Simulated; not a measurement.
# Tm2Te6, r2SCAN: a self-consistent calculation at fixed positions

Program: an electronic-structure code (development build), plane waves with its own PAW datasets. The cell is strained, with displaced atoms. It was generated, and needn't be a real material.

## Input

Lengths are in Å, energies in eV and positions fractional. Keys for the starting density, mixing and convergence are left out.

```yaml
crystal:
  lattice:
    - [4.177005, 0.000126, 0.01193]
    - [2.088131, -12.274572, 0.022029]
    - [-0.011954, 0.005459, -4.224385]
  atoms:
    - { symbol: Tm, position: [0.219744, 0.634205, 0.789558] }
    - { symbol: Tm, position: [0.840261, 0.348793, 0.281146] }
    - { symbol: Te, position: [0.305411, 0.418904, 0.769203] }
    - { symbol: Te, position: [0.7871, 0.581486, 0.216241] }
    - { symbol: Te, position: [0.552151, 0.110383, 0.280241] }
    - { symbol: Te, position: [0.615703, 0.864556, 0.855328] }
    - { symbol: Te, position: [0.047762, 0.866191, 0.262003] }
    - { symbol: Te, position: [0.007906, 0.158806, 0.796663] }
kpoints:
  mp_grid: { grid: [5, 2, 4], shift: [0.5, 0.0, 0.0] }
magnetization:
  spin_polarized: false
scf:
  occupations: { method: methfessel_paxton, width: 0.027 }
  lower_state_search: standard
hamiltonian:
  pseudopotentials: { kind: paw }
  xc: r2scan
basis:
  ecutwfc: 500
```

## Result

- Free energy: -67816.8993 eV per cell, -8477.1124 eV per atom (its zero depends on the PAW datasets)
- Energy extrapolated to zero smearing: -67816.8995 eV per cell
- Valence electrons: 142
- k-points at the start of the run: 22
- Spin: not polarised

Electrons near each atom are the smooth valence density's integral over a sphere (radii in Å: Tm 1.40, Te 1.40). The spheres may overlap, only waves up to 11 Å⁻¹ are summed, and the values aren't ionic charges.

| Atom | Electrons |
|---|---|
| Tm 1 | 21.04 |
| Tm 2 | 20.91 |
| Te 3 | 14.41 |
| Te 4 | 14.38 |
| Te 5 | 14.05 |
| Te 6 | 14.23 |
| Te 7 | 14.22 |
| Te 8 | 14.12 |

Long-wave Fourier components of the smooth valence density, as its integral over the cell times exp(-iG·r), in electrons:

| h k l | d, Å | Re | Im |
|---|---|---|---|
| 0 1 0 | 12.275 | -14.2 | -1.20 |
| 0 2 0 | 6.137 | -0.95 | 0.18 |
| 0 0 1 | 4.224 | 12.6 | -2.78 |
| 1 0 0 | 4.118 | 15.0 | 5.37 |
| 1 1 0 | 4.118 | 6.16 | 4.96 |
| 0 3 0 | 4.091 | -4.71 | 6.59 |
| 0 1 -1 | 3.998 | 12.4 | 15.9 |
| 0 1 1 | 3.991 | -12.6 | 4.11 |
| 1 -1 0 | 3.720 | -20.3 | 10.6 |
| 1 2 0 | 3.720 | -24.6 | 0.26 |
| 0 2 -1 | 3.484 | -15.5 | -1.05 |
| 0 2 1 | 3.475 | 15.6 | -5.62 |
| 1 -2 0 | 3.182 | 4.06 | -4.90 |
| 1 3 0 | 3.181 | -0.81 | 9.00 |

This state isn't known to be the ground state.
